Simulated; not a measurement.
# Cd4Ga6Ca4Cu2, PBEsol: a self-consistent calculation at fixed positions

Program: an electronic-structure code (development build), plane waves with its own PAW datasets. The cell is a slab in vacuum. It was generated, and needn't be a real material.

## Input

Lengths are in Å, energies in eV and positions fractional. Keys for the starting density, mixing and convergence are left out.

```yaml
crystal:
  lattice:
    - [4.335516, 0.0, 0.0]
    - [1.945264, -3.6009, 0.0]
    - [0.0, 0.0, 31.009333]
  atoms:
    - { symbol: Cd, position: [0.423121, 0.349556, 0.546524] }
    - { symbol: Cd, position: [0.655912, 0.690664, 0.184916] }
    - { symbol: Cd, position: [0.388232, 0.303613, 0.117479] }
    - { symbol: Cd, position: [0.746948, 0.648684, 0.485925] }
    - { symbol: Ga, position: [0.47206, 0.296615, 0.70277] }
    - { symbol: Ga, position: [0.738241, 0.649361, 0.337284] }
    - { symbol: Ca, position: [0.108341, 0.957884, 0.631523] }
    - { symbol: Ca, position: [0.061214, 0.985521, 0.267379] }
    - { symbol: Ca, position: [0.997965, 0.026348, 0.029909] }
    - { symbol: Ca, position: [0.065366, 0.985445, 0.402743] }
    - { symbol: Ga, position: [0.384338, 0.309594, 0.212736] }
    - { symbol: Ga, position: [0.783063, 0.664362, 0.574587] }
    - { symbol: Ga, position: [0.426607, 0.335872, 0.460203] }
    - { symbol: Ga, position: [0.674199, 0.703123, 0.0933] }
    - { symbol: Cu, position: [0.403781, 0.350207, 0.335776] }
    - { symbol: Cu, position: [0.747584, 0.676456, 0.704401] }
kpoints:
  mp_grid: { grid: [5, 5, 1], shift: [0.5, 0.0, 0.0] }
magnetization:
  spin_polarized: false
scf:
  occupations: { method: methfessel_paxton, width: 0.0114 }
  lower_state_search: "off"
hamiltonian:
  pseudopotentials: { kind: paw }
  xc: pbesol
basis:
  ecutwfc: 420
```

## Result

- Free energy: -75547.0512 eV per cell, -4721.6907 eV per atom (its zero depends on the PAW datasets)
- Energy extrapolated to zero smearing: -75547.0511 eV per cell
- Valence electrons: 236
- k-points at the start of the run: 13
- Spin: not polarised

Electrons near each atom are the smooth valence density's integral over a sphere (radii in Å: Cd 1.40, Ga 1.40, Ca 1.40, Cu 1.40). The spheres may overlap, only waves up to 11 Å⁻¹ are summed, and the values aren't ionic charges.

| Atom | Electrons |
|---|---|
| Cd 1 | 18.94 |
| Cd 2 | 18.91 |
| Cd 3 | 18.92 |
| Cd 4 | 18.94 |
| Ga 5 | 11.98 |
| Ga 6 | 12.08 |
| Ca 7 | 8.42 |
| Ca 8 | 8.46 |
| Ca 9 | 8.34 |
| Ca 10 | 8.47 |
| Ga 11 | 12.18 |
| Ga 12 | 12.13 |
| Ga 13 | 12.19 |
| Ga 14 | 12.22 |
| Cu 15 | 18.55 |
| Cu 16 | 18.47 |

Long-wave Fourier components of the smooth valence density, as its integral over the cell times exp(-iG·r), in electrons:

| h k l | d, Å | Re | Im |
|---|---|---|---|
| 0 0 1 | 31.009 | -58.4 | -51.7 |
| 0 0 2 | 15.505 | -2.60 | -54.5 |
| 0 0 3 | 10.336 | -6.82 | -19.3 |
| 0 0 4 | 7.752 | 0.66 | 4.14 |
| 0 0 5 | 6.202 | -41.8 | 26.6 |
| 0 0 6 | 5.168 | 23.3 | -32.0 |
| 0 0 7 | 4.430 | 3.63 | -8.16 |
| 0 0 8 | 3.876 | -31.4 | 60.9 |
| 1 0 0 | 3.814 | -53.7 | 24.8 |
| 1 0 1 | 3.786 | -2.53 | 11.7 |
| 1 0 -1 | 3.786 | 22.3 | -28.6 |
| 1 0 2 | 3.704 | 21.7 | 20.5 |
| 1 0 -2 | 3.704 | -5.81 | -19.0 |
| 1 1 0 | 3.612 | -38.4 | 20.8 |

This state isn't known to be the ground state.
